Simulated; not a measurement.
# Ge2CaBa2, a composed functional: a self-consistent calculation at fixed positions

Program: an electronic-structure code (development build), plane waves with its own PAW datasets. The cell is a known structure type with other elements put in, then strained and with its atoms displaced. It was generated, and needn't be a real material.

## Input

Lengths are in Å, energies in eV and positions fractional. Keys for the starting density, mixing and convergence are left out.

```yaml
crystal:
  lattice:
    - [2.0e-06, 4.732976, -1.0e-06]
    - [4.732973, 2.0e-06, -2.0e-06]
    - [2.366491, 2.366491, -6.098907]
  atoms:
    - { symbol: Ge, position: [0.396948, 0.354324, 0.242851] }
    - { symbol: Ge, position: [0.624747, 0.621884, 0.744567] }
    - { symbol: Ca, position: [0.008792, 0.988885, 0.994638] }
    - { symbol: Ba, position: [0.740739, 0.276766, 0.485658] }
    - { symbol: Ba, position: [0.241371, 0.758967, 0.506189] }
kpoints:
  mp_grid: { grid: [4, 4, 3], shift: [0.0, 0.0, 0.5] }
magnetization:
  spin_polarized: false
scf:
  occupations: { method: gaussian, width: 0.1838 }
  lower_state_search: "off"
hamiltonian:
  pseudopotentials: { kind: paw }
  xc:
    exchange: { pbe: { weight: 1.0, kappa: 1.094, mu: 0.253 } }
    correlation: pbe
basis:
  ecutwfc: 420
```

## Result

- Free energy: -22431.1210 eV per cell, -4486.2242 eV per atom (its zero depends on the PAW datasets)
- Energy extrapolated to zero smearing: -22431.0876 eV per cell
- Valence electrons: 58
- k-points at the start of the run: 26
- Spin: not polarised

Electrons near each atom are the smooth valence density's integral over a sphere (radii in Å: Ge 1.40, Ca 1.40, Ba 1.40). The spheres may overlap, only waves up to 11 Å⁻¹ are summed, and the values aren't ionic charges.

| Atom | Electrons |
|---|---|
| Ge 1 | 13.08 |
| Ge 2 | 13.08 |
| Ca 3 | 8.34 |
| Ba 4 | 7.71 |
| Ba 5 | 7.71 |

Long-wave Fourier components of the smooth valence density, as its integral over the cell times exp(-iG·r), in electrons:

| h k l | d, Å | Re | Im |
|---|---|---|---|
| 0 0 1 | 6.099 | -6.50 | -0.10 |
| 1 0 1 | 4.412 | -7.41 | 0.36 |
| 1 0 0 | 4.412 | -10.4 | 0.81 |
| 0 1 1 | 4.412 | -10.3 | -1.26 |
| 0 1 0 | 4.412 | -8.97 | -0.60 |
| 1 1 1 | 3.347 | 18.3 | 1.48 |
| 1 -1 0 | 3.347 | 18.1 | -5.01 |
| 1 0 2 | 3.084 | 19.7 | 0.11 |
| 0 1 2 | 3.084 | 19.1 | 2.79 |
| 1 0 -1 | 3.084 | 18.1 | -1.93 |
| 0 1 -1 | 3.084 | 21.3 | 0.65 |
| 0 0 2 | 3.050 | -6.95 | -0.81 |
| 1 1 2 | 2.934 | 11.7 | 0.41 |
| 1 1 0 | 2.934 | 12.1 | -0.29 |

This state isn't known to be the ground state.
